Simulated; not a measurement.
# PtRu2Cl6, r2SCAN: a self-consistent calculation at fixed positions

Program: an electronic-structure code (development build), plane waves with its own PAW datasets. The cell is a known structure type with other elements put in, at an estimated volume. It was generated, and needn't be a real material.

## Input

Lengths are in Å, energies in eV and positions fractional. Keys for the starting density, mixing and convergence are left out.

```yaml
crystal:
  lattice:
    - [0.0, 4.533156, 4.533156]
    - [4.533156, 0.0, 4.533156]
    - [4.533156, 4.533156, 0.0]
  atoms:
    - { symbol: Pt, position: [0.0, 0.0, 0.0] }
    - { symbol: Ru, position: [0.25, 0.25, 0.25] }
    - { symbol: Ru, position: [0.75, 0.75, 0.75] }
    - { symbol: Cl, position: [0.76277, 0.23723, 0.23723] }
    - { symbol: Cl, position: [0.23723, 0.76277, 0.23723] }
    - { symbol: Cl, position: [0.23723, 0.76277, 0.76277] }
    - { symbol: Cl, position: [0.76277, 0.23723, 0.76277] }
    - { symbol: Cl, position: [0.23723, 0.23723, 0.76277] }
    - { symbol: Cl, position: [0.76277, 0.76277, 0.23723] }
kpoints:
  mp_grid: { grid: [4, 4, 4], shift: [0.0, 0.0, 0.0] }
magnetization:
  spin_polarized: false
scf:
  occupations: { method: fermi_dirac, width: 0.032 }
  lower_state_search: "off"
hamiltonian:
  pseudopotentials: { kind: paw }
  xc: r2scan
basis:
  ecutwfc: 500
```

## Result

- Free energy: -30811.6985 eV per cell, -3423.5221 eV per atom (its zero depends on the PAW datasets)
- Energy extrapolated to zero smearing: -30811.6636 eV per cell
- Valence electrons: 92
- k-points at the start of the run: 8
- Spin: not polarised

Electrons near each atom are the smooth valence density's integral over a sphere (radii in Å: Pt 1.40, Ru 1.40, Cl 1.28). The spheres may overlap, only waves up to 11 Å⁻¹ are summed, and the values aren't ionic charges.

| Atom | Electrons |
|---|---|
| Pt 1 | 18.17 |
| Ru 2 | 14.45 |
| Ru 3 | 14.45 |
| Cl 4 | 6.39 |
| Cl 5 | 6.39 |
| Cl 6 | 6.39 |
| Cl 7 | 6.39 |
| Cl 8 | 6.39 |
| Cl 9 | 6.39 |

Long-wave Fourier components of the smooth valence density, as its integral over the cell times exp(-iG·r), in electrons:

| h k l | d, Å | Re | Im |
|---|---|---|---|
| 1 1 1 | 5.234 | 17.6 | 0.00 |
| 0 0 1 | 5.234 | 17.6 | 0.00 |
| 0 1 0 | 5.234 | 17.6 | 0.00 |
| 1 0 0 | 5.234 | 17.6 | 0.00 |
| 0 1 1 | 4.533 | -0.80 | 0.00 |
| 1 0 1 | 4.533 | -0.80 | 0.00 |
| 1 1 0 | 4.533 | -0.80 | 0.00 |
| 1 1 2 | 3.205 | 24.2 | 0.00 |
| 1 -1 0 | 3.205 | 24.2 | 0.00 |
| 0 1 -1 | 3.205 | 24.2 | 0.00 |
| 1 0 -1 | 3.205 | 24.2 | 0.00 |
| 1 2 1 | 3.205 | 24.2 | 0.00 |
| 2 1 1 | 3.205 | 24.2 | 0.00 |
| 0 2 1 | 2.734 | 9.36 | 0.00 |

This state isn't known to be the ground state.
